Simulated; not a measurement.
# PdGe, PBE: a self-consistent calculation at fixed positions

Program: an electronic-structure code (development build), plane waves with its own PAW datasets. The cell is a known structure type with other elements put in, at an estimated volume. It was generated, and needn't be a real material.

## Input

Lengths are in Å, energies in eV and positions fractional. Keys for the starting density, mixing and convergence are left out.

```yaml
crystal:
  lattice:
    - [3.190601, 0.0, 0.0]
    - [0.0, 3.190601, 0.0]
    - [0.0, 0.0, 3.190601]
  atoms:
    - { symbol: Pd, position: [0.0, 0.0, 0.0] }
    - { symbol: Ge, position: [0.5, 0.5, 0.5] }
kpoints:
  mp_grid: { grid: [6, 6, 6], shift: [0.0, 0.0, 0.0] }
magnetization:
  spin_polarized: false
scf:
  occupations: { method: cold, width: 0.0417 }
  lower_state_search: "off"
hamiltonian:
  pseudopotentials: { kind: paw }
  xc: pbe
basis:
  ecutwfc: 420
```

## Result

- Free energy: -11268.2758 eV per cell, -5634.1379 eV per atom (its zero depends on the PAW datasets)
- Energy extrapolated to zero smearing: -11268.2757 eV per cell
- Valence electrons: 32
- k-points at the start of the run: 20
- Spin: not polarised

Electrons near each atom are the smooth valence density's integral over a sphere (radii in Å: Pd 1.40, Ge 1.40). The spheres may overlap, only waves up to 11 Å⁻¹ are summed, and the values aren't ionic charges.

| Atom | Electrons |
|---|---|
| Pd 1 | 17.30 |
| Ge 2 | 12.86 |

Long-wave Fourier components of the smooth valence density, as its integral over the cell times exp(-iG·r), in electrons:

| h k l | d, Å | Re | Im |
|---|---|---|---|
| 0 0 1 | 3.191 | 2.26 | 0.00 |
| 0 1 0 | 3.191 | 2.26 | 0.00 |
| 1 0 0 | 3.191 | 2.26 | 0.00 |
| 0 1 1 | 2.256 | 16.7 | 0.00 |
| 0 1 -1 | 2.256 | 16.7 | 0.00 |
| 1 0 1 | 2.256 | 16.7 | 0.00 |
| 1 0 -1 | 2.256 | 16.7 | 0.00 |
| 1 1 0 | 2.256 | 16.7 | 0.00 |
| 1 -1 0 | 2.256 | 16.7 | 0.00 |
| 1 1 1 | 1.842 | -0.33 | 0.00 |
| 1 1 -1 | 1.842 | -0.33 | 0.00 |
| 1 -1 1 | 1.842 | -0.33 | 0.00 |
| 1 -1 -1 | 1.842 | -0.33 | 0.00 |
| 0 0 2 | 1.595 | 10.9 | 0.00 |

This state isn't known to be the ground state.
